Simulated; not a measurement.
# Ca2Si4O10, PBE: a self-consistent calculation at fixed positions

Program: an electronic-structure code (development build), plane waves with its own PAW datasets. The cell matches entry 9001874 of the Crystallography Open Database, at 1.048 times its volume per atom.

## Input

Lengths are in Å, energies in eV and positions fractional. Keys for the starting density, mixing and convergence are left out.

```yaml
crystal:
  lattice:
    - [-6.644985, 0.0, 0.0]
    - [-1.26729, -4.261301, 2.960375]
    - [-1.26729, 4.261301, 2.960375]
  atoms:
    - { symbol: Ca, position: [0.75, 0.82941, 0.67059] }
    - { symbol: Ca, position: [0.25, 0.17059, 0.32941] }
    - { symbol: Si, position: [0.5, 0.5, 0.0] }
    - { symbol: Si, position: [0.0, 0.5, 0.0] }
    - { symbol: Si, position: [0.25, 0.81343, 0.68657] }
    - { symbol: Si, position: [0.75, 0.18657, 0.31343] }
    - { symbol: O, position: [0.25, 0.441, 0.059] }
    - { symbol: O, position: [0.75, 0.559, 0.941] }
    - { symbol: O, position: [0.0858, 0.1299, 0.7655] }
    - { symbol: O, position: [0.4142, 0.7345, 0.3701] }
    - { symbol: O, position: [0.9142, 0.8701, 0.2345] }
    - { symbol: O, position: [0.5858, 0.2655, 0.6299] }
    - { symbol: O, position: [0.6042, 0.2031, 0.1031] }
    - { symbol: O, position: [0.8958, 0.3969, 0.2969] }
    - { symbol: O, position: [0.3958, 0.7969, 0.8969] }
    - { symbol: O, position: [0.1042, 0.6031, 0.7031] }
kpoints:
  mp_grid: { grid: [3, 4, 4], shift: [0.0, 0.0, 0.0] }
magnetization:
  spin_polarized: false
scf:
  occupations: { method: fermi_dirac }
  lower_state_search: "off"
hamiltonian:
  pseudopotentials: { kind: paw }
  xc: pbe
basis:
  ecutwfc: 420
```

## Result

- Free energy: -11871.9711 eV per cell, -741.9982 eV per atom (its zero depends on the PAW datasets)
- Energy extrapolated to zero smearing: -11871.9711 eV per cell
- Valence electrons: 96
- k-points at the start of the run: 17
- Spin: not polarised

Electrons near each atom are the smooth valence density's integral over a sphere (radii in Å: Ca 1.40, Si 1.40, O 0.95). The spheres may overlap, only waves up to 11 Å⁻¹ are summed, and the values aren't ionic charges.

| Atom | Electrons |
|---|---|
| Ca 1 | 8.59 |
| Ca 2 | 8.59 |
| Si 3 | 5.70 |
| Si 4 | 5.70 |
| Si 5 | 6.81 |
| Si 6 | 6.81 |
| O 7 | 5.92 |
| O 8 | 5.92 |
| O 9 | 5.86 |
| O 10 | 5.86 |
| O 11 | 5.86 |
| O 12 | 5.86 |
| O 13 | 5.90 |
| O 14 | 5.90 |
| O 15 | 5.90 |
| O 16 | 5.90 |

Long-wave Fourier components of the smooth valence density, as its integral over the cell times exp(-iG·r), in electrons:

| h k l | d, Å | Re | Im |
|---|---|---|---|
| 0 0 1 | 4.862 | 4.73 | 0.00 |
| 0 1 0 | 4.862 | -4.73 | 0.00 |
| 1 0 1 | 4.597 | -3.52 | 0.00 |
| 1 1 0 | 4.597 | -3.52 | 0.00 |
| 0 1 -1 | 4.261 | 1.96 | 0.00 |
| 1 1 -1 | 3.495 | 1.43 | 0.00 |
| 1 -1 1 | 3.495 | -1.43 | 0.00 |
| 1 0 -1 | 3.318 | -0.23 | 0.00 |
| 1 -1 0 | 3.318 | -0.23 | 0.00 |
| 2 0 1 | 3.072 | 15.2 | 0.00 |
| 2 1 0 | 3.072 | -15.2 | 0.00 |
| 2 0 0 | 3.054 | -7.58 | 0.00 |
| 0 1 1 | 2.960 | -15.6 | 0.00 |
| 2 1 1 | 2.729 | 17.8 | 0.00 |

This state isn't known to be the ground state.
